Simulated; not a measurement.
# Na2F2Hg, Hartree-Fock: a self-consistent calculation at fixed positions

Program: an electronic-structure code (development build), plane waves with its own PAW datasets. The cell is a known structure type with other elements put in, then strained and with its atoms displaced. It was generated, and needn't be a real material.

## Input

Lengths are in Å, energies in eV and positions fractional. Keys for the starting density, mixing and convergence are left out.

```yaml
crystal:
  lattice:
    - [0.013046, 3.520848, -0.012214]
    - [3.534396, 0.013046, -0.018052]
    - [1.808876, 1.790733, -6.564135]
  atoms:
    - { symbol: Na, position: [0.302963, 0.386169, 0.310132] }
    - { symbol: Na, position: [0.717895, 0.693443, 0.628593] }
    - { symbol: F, position: [0.114692, 0.092114, 0.706993] }
    - { symbol: F, position: [0.903466, 0.831808, 0.292614] }
    - { symbol: Hg, position: [0.046396, 0.075581, 0.932562] }
kpoints:
  mp_grid: { grid: [3, 3, 2], shift: [0, 0, 0] }
magnetization:
  spin_polarized: false
scf:
  occupations: { method: fermi_dirac, width: 0.0121 }
hamiltonian:
  pseudopotentials: { kind: paw }
  xc: hf
basis:
  ecutwfc: 420
```

## Result

The hybrid ran on the mesh above. Its free energy and density were then corrected to a 5×5×3 mesh, by adding the change that a PBE run showed between the two meshes.

- Free energy: -18228.7553 eV per cell, -3645.7511 eV per atom (its zero depends on the PAW datasets)
- Valence electrons: 52
- k-points at the start of the run: 10
- Spin: not polarised

Electrons near each atom are the smooth valence density's integral over a sphere (radii in Å: Na 1.40, F 0.96, Hg 1.40). The spheres may overlap, only waves up to 11 Å⁻¹ are summed, and the values aren't ionic charges.

| Atom | Electrons |
|---|---|
| Na 1 | 8.32 |
| Na 2 | 8.35 |
| F 3 | 7.51 |
| F 4 | 6.83 |
| Hg 5 | 20.25 |

Long-wave Fourier components of the smooth valence density, as its integral over the cell times exp(-iG·r), in electrons:

| h k l | d, Å | Re | Im |
|---|---|---|---|
| 0 0 1 | 6.549 | 4.33 | 5.50 |
| 0 1 1 | 3.421 | 14.2 | 0.80 |
| 1 0 1 | 3.406 | 8.72 | 0.20 |
| 0 1 0 | 3.403 | 12.2 | -2.44 |
| 1 0 0 | 3.394 | 18.7 | -4.20 |
| 0 0 2 | 3.274 | -6.26 | 7.97 |
| 0 1 2 | 2.761 | 13.4 | 3.30 |
| 1 0 2 | 2.750 | 11.3 | 10.6 |
| 0 1 -1 | 2.733 | 9.49 | -16.8 |
| 1 0 -1 | 2.731 | 11.9 | -10.1 |
| 1 1 1 | 2.503 | 31.2 | -3.31 |
| 1 -1 0 | 2.485 | 31.0 | 1.15 |
| 1 1 2 | 2.348 | -0.93 | -0.61 |
| 1 1 0 | 2.329 | 0.47 | -4.21 |

This state isn't known to be the ground state.
